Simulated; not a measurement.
# F6KCs2, PBE with spin-orbit coupling: a self-consistent calculation at fixed positions

Program: an electronic-structure code (development build), plane waves with its own PAW datasets. The cell is a crystal's, with a point defect. It was generated, and needn't be a real material.

## Input

Lengths are in Å, energies in eV and positions fractional. Keys for the starting density, mixing and convergence are left out.

```yaml
crystal:
  lattice:
    - [-0.166403, 4.614895, 4.673112]
    - [4.374392, 0.018308, 4.488401]
    - [4.44729, 4.503082, -0.05459]
  atoms:
    - { symbol: F, position: [0.799096, 0.197061, 0.217723] }
    - { symbol: F, position: [0.209699, 0.778059, 0.221924] }
    - { symbol: F, position: [0.194455, 0.834313, 0.787131] }
    - { symbol: F, position: [0.808759, 0.204963, 0.745629] }
    - { symbol: F, position: [0.254878, 0.164376, 0.79209] }
    - { symbol: F, position: [0.779576, 0.77674, 0.276461] }
    - { symbol: K, position: [0.490618, 0.50843, 0.486447] }
    - { symbol: Cs, position: [0.292755, 0.184322, 0.220757] }
    - { symbol: Cs, position: [0.8052, 0.720132, 0.757216] }
kpoints:
  mp_grid: { grid: [4, 4, 4], shift: [0.5, 0.0, 0.0] }
magnetization:
  noncollinear: true
  spin_orbit: true
scf:
  occupations: { method: gaussian, width: 0.0694 }
hamiltonian:
  pseudopotentials: { kind: paw_fr }
  xc: pbe
basis:
  ecutwfc: 420
```

## Result

- Free energy: -17734.8544 eV per cell, -1970.5394 eV per atom (its zero depends on the PAW datasets)
- Energy extrapolated to zero smearing: -17734.8003 eV per cell
- Valence electrons: 69
- k-points at the start of the run: 32
- Spin: spinor wavefunctions, with every site's spin moment under 0.01 μB

Electrons near each atom are the smooth valence density's integral over a sphere (radii in Å: F 0.96, K 1.40, Cs 1.40). The spheres may overlap, only waves up to 11 Å⁻¹ are summed, and the values aren't ionic charges.

| Atom | Electrons |
|---|---|
| F 1 | 6.48 |
| F 2 | 6.50 |
| F 3 | 6.44 |
| F 4 | 6.49 |
| F 5 | 6.48 |
| F 6 | 6.50 |
| K 7 | 7.88 |
| Cs 8 | 6.68 |
| Cs 9 | 6.68 |

Long-wave Fourier components of the smooth valence density, as its integral over the cell times exp(-iG·r), in electrons:

| h k l | d, Å | Re | Im |
|---|---|---|---|
| 1 0 0 | 5.431 | 2.63 | -0.74 |
| 0 0 1 | 5.258 | -1.26 | -0.64 |
| 1 1 1 | 5.172 | 0.84 | -1.71 |
| 0 1 0 | 5.147 | 7.12 | 1.19 |
| 1 1 0 | 4.602 | 9.80 | -1.81 |
| 1 0 1 | 4.548 | 9.20 | -1.04 |
| 0 1 1 | 4.489 | 11.5 | -0.81 |
| 1 0 -1 | 3.300 | 2.20 | -6.06 |
| 2 1 1 | 3.280 | 3.19 | 0.45 |
| 1 -1 0 | 3.226 | 3.58 | -6.31 |
| 0 1 -1 | 3.191 | 2.51 | -3.61 |
| 1 1 2 | 3.164 | 1.09 | -3.09 |
| 1 2 1 | 3.133 | 5.57 | 5.17 |
| 2 1 0 | 2.834 | -4.47 | -0.24 |

A later search on this cell and these settings reached a state 88 meV per atom lower, so the state above isn't the ground state.
